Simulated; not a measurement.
# DyGe2Co3, PBE: a self-consistent calculation at fixed positions

Program: an electronic-structure code (development build), plane waves with its own PAW datasets. The cell is a known structure type with other elements put in, then strained and with its atoms displaced. It was generated, and needn't be a real material.

## Input

Lengths are in Å, energies in eV and positions fractional. Keys for the starting density, mixing and convergence are left out.

```yaml
crystal:
  lattice:
    - [5.596994, -0.008025, 0.020022]
    - [-2.805447, 4.858872, -0.025227]
    - [0.011994, -0.010525, 3.320962]
  atoms:
    - { symbol: Dy, position: [0.007986, 0.999354, 0.025964] }
    - { symbol: Ge, position: [0.359447, 0.659521, 0.033547] }
    - { symbol: Ge, position: [0.695856, 0.337663, 0.097227] }
    - { symbol: Co, position: [0.473585, 0.001284, 0.502769] }
    - { symbol: Co, position: [0.508907, 0.486535, 0.491977] }
    - { symbol: Co, position: [0.028905, 0.514884, 0.515036] }
kpoints:
  mp_grid: { grid: [4, 4, 5], shift: [0.5, 0.5, 0.5] }
magnetization:
  spin_polarized: false
scf:
  occupations: { method: fermi_dirac }
  lower_state_search: "off"
hamiltonian:
  pseudopotentials: { kind: paw }
  xc: pbe
basis:
  ecutwfc: 420
```

## Result

- Free energy: -34571.0822 eV per cell, -5761.8470 eV per atom (its zero depends on the PAW datasets)
- Energy extrapolated to zero smearing: -34570.6314 eV per cell
- Valence electrons: 99
- k-points at the start of the run: 40
- Spin: not polarised

Electrons near each atom are the smooth valence density's integral over a sphere (radii in Å: Dy 1.40, Ge 1.40, Co 1.39). The spheres may overlap, only waves up to 11 Å⁻¹ are summed, and the values aren't ionic charges.

| Atom | Electrons |
|---|---|
| Dy 1 | 17.85 |
| Ge 2 | 13.61 |
| Ge 3 | 13.88 |
| Co 4 | 17.05 |
| Co 5 | 17.19 |
| Co 6 | 17.11 |

Long-wave Fourier components of the smooth valence density, as its integral over the cell times exp(-iG·r), in electrons:

| h k l | d, Å | Re | Im |
|---|---|---|---|
| 1 -1 0 | 4.855 | -9.76 | -2.23 |
| 0 1 0 | 4.855 | -11.2 | -0.04 |
| 1 0 0 | 4.843 | -10.3 | -3.18 |
| 0 0 1 | 3.321 | -8.04 | -9.53 |
| 1 -2 0 | 2.805 | 18.4 | -3.66 |
| 2 -1 0 | 2.798 | 17.0 | 1.95 |
| 1 1 0 | 2.798 | 18.6 | -1.85 |
| 1 -1 1 | 2.753 | 13.5 | 4.86 |
| 0 1 -1 | 2.749 | 17.9 | -0.38 |
| 1 0 1 | 2.743 | 19.2 | 5.67 |
| 1 0 -1 | 2.735 | 11.9 | 0.41 |
| 0 1 1 | 2.733 | 11.7 | 2.80 |
| 1 -1 -1 | 2.729 | 18.5 | 4.70 |
| 2 -2 0 | 2.428 | 34.0 | 0.87 |

This state isn't known to be the ground state.
